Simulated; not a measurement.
# MnSb2S4Br2, r2SCAN: a self-consistent calculation at fixed positions

Program: an electronic-structure code (development build), plane waves with its own PAW datasets. The cell is a crystal's, with a point defect. It was generated, and needn't be a real material.

## Input

Lengths are in Å, energies in eV and positions fractional. Keys for the starting density, mixing and convergence are left out.

```yaml
crystal:
  lattice:
    - [0.015827, 3.753072, 0.037066]
    - [6.183356, -1.850501, -0.073615]
    - [0.246833, -0.091556, -9.239347]
  atoms:
    - { symbol: Mn, position: [0.014588, 0.005148, 0.499348] }
    - { symbol: Sb, position: [0.297658, 0.580845, 0.812038] }
    - { symbol: Sb, position: [0.709427, 0.417561, 0.188504] }
    - { symbol: S, position: [0.898493, 0.845622, 0.756466] }
    - { symbol: S, position: [0.069517, 0.150542, 0.240486] }
    - { symbol: Br, position: [0.371731, 0.741175, 0.433367] }
    - { symbol: Br, position: [0.611982, 0.240701, 0.56274] }
    - { symbol: S, position: [0.374358, 0.722185, 0.063209] }
    - { symbol: S, position: [0.642937, 0.297393, 0.957282] }
kpoints:
  mp_grid: { grid: [5, 3, 2], shift: [0.5, 0.5, 0.0] }
magnetization:
  spin_polarized: false
scf:
  occupations: { method: fermi_dirac }
  lower_state_search: "off"
hamiltonian:
  pseudopotentials: { kind: paw }
  xc: r2scan
total_charge: 1
basis:
  ecutwfc: 500
```

## Result

- Free energy: -26118.6054 eV per cell, -2902.0673 eV per atom (its zero depends on the PAW datasets)
- Energy extrapolated to zero smearing: -26118.4506 eV per cell
- Valence electrons: 82
- k-points at the start of the run: 16
- Spin: not polarised

Electrons near each atom are the smooth valence density's integral over a sphere (radii in Å: Mn 1.40, Sb 1.40, S 1.32, Br 1.40). The spheres may overlap, only waves up to 11 Å⁻¹ are summed, and the values aren't ionic charges.

| Atom | Electrons |
|---|---|
| Mn 1 | 14.21 |
| Sb 2 | 12.90 |
| Sb 3 | 13.02 |
| S 4 | 5.21 |
| S 5 | 5.20 |
| Br 6 | 6.03 |
| Br 7 | 6.08 |
| S 8 | 5.10 |
| S 9 | 5.26 |

Long-wave Fourier components of the smooth valence density, as its integral over the cell times exp(-iG·r), in electrons:

| h k l | d, Å | Re | Im |
|---|---|---|---|
| 0 0 1 | 9.235 | -4.46 | -0.89 |
| 0 1 0 | 6.187 | -5.34 | -0.32 |
| 0 1 1 | 5.228 | -33.9 | 0.30 |
| 0 1 -1 | 5.058 | -11.2 | 0.26 |
| 0 0 2 | 4.618 | 1.10 | -0.66 |
| 0 1 2 | 3.766 | 10.0 | -1.44 |
| 0 1 -2 | 3.639 | 27.6 | -0.49 |
| 1 0 0 | 3.600 | 1.70 | -0.38 |
| 1 -1 0 | 3.582 | 3.82 | -0.03 |
| 1 -1 -1 | 3.373 | -0.22 | -0.30 |
| 1 0 -1 | 3.364 | -22.4 | 2.00 |
| 1 0 1 | 3.344 | -1.29 | 1.14 |
| 1 -1 1 | 3.307 | -22.3 | 1.53 |
| 0 2 0 | 3.094 | 7.28 | -0.74 |

This state isn't known to be the ground state.
